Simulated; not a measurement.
# Tl3AgHf2, HSE06: a self-consistent calculation at fixed positions

Program: an electronic-structure code (development build), plane waves with its own PAW datasets. The cell is a known structure type with other elements put in, at an estimated volume. It was generated, and needn't be a real material.

## Input

Lengths are in Å, energies in eV and positions fractional. Keys for the starting density, mixing and convergence are left out.

```yaml
crystal:
  lattice:
    - [4.027087, 0.0, 0.0]
    - [0.0, 4.027087, 0.0]
    - [0.0, 0.0, 8.825889]
  atoms:
    - { symbol: Tl, position: [0.5, 0.5, 0.0] }
    - { symbol: Ag, position: [0.0, 0.0, 0.0] }
    - { symbol: Hf, position: [0.0, 0.5, 0.734] }
    - { symbol: Hf, position: [0.5, 0.0, 0.266] }
    - { symbol: Tl, position: [0.0, 0.5, 0.382] }
    - { symbol: Tl, position: [0.5, 0.0, 0.618] }
kpoints:
  mp_grid: { grid: [3, 3, 1], shift: [0, 0, 0] }
magnetization:
  spin_polarized: false
scf:
  occupations: { method: fermi_dirac }
hamiltonian:
  pseudopotentials: { kind: paw }
  xc: hse06
basis:
  ecutwfc: 420
```

## Result

The hybrid ran on the mesh above. Its free energy and density were then corrected to a 5×5×2 mesh, by adding the change that a PBE run showed between the two meshes.

- Free energy: -73377.2037 eV per cell, -12229.5340 eV per atom (its zero depends on the PAW datasets)
- Valence electrons: 110
- k-points at the start of the run: 3
- Spin: not polarised

Electrons near each atom are the smooth valence density's integral over a sphere (radii in Å: Tl 1.40, Ag 1.40, Hf 1.40). The spheres may overlap, only waves up to 11 Å⁻¹ are summed, and the values aren't ionic charges.

| Atom | Electrons |
|---|---|
| Tl 1 | 11.46 |
| Ag 2 | 18.18 |
| Hf 3 | 23.72 |
| Hf 4 | 23.72 |
| Tl 5 | 11.43 |
| Tl 6 | 11.43 |

Long-wave Fourier components of the smooth valence density, as its integral over the cell times exp(-iG·r), in electrons:

| h k l | d, Å | Re | Im |
|---|---|---|---|
| 0 0 1 | 8.826 | 7.42 | 0.00 |
| 0 0 2 | 4.413 | -14.5 | 0.00 |
| 0 1 0 | 4.027 | 6.03 | 0.00 |
| 1 0 0 | 4.027 | 6.03 | 0.00 |
| 0 1 1 | 3.664 | 5.95 | -27.2 |
| 0 1 -1 | 3.664 | 5.95 | 27.2 |
| 1 0 1 | 3.664 | 5.95 | 27.2 |
| 1 0 -1 | 3.664 | 5.95 | -27.2 |
| 0 1 2 | 2.975 | 5.74 | -6.76 |
| 0 1 -2 | 2.975 | 5.74 | 6.76 |
| 1 0 2 | 2.975 | 5.74 | 6.76 |
| 1 0 -2 | 2.975 | 5.74 | -6.76 |
| 0 0 3 | 2.942 | 37.5 | 0.00 |
| 1 1 0 | 2.848 | -27.6 | 0.00 |

This state isn't known to be the ground state.
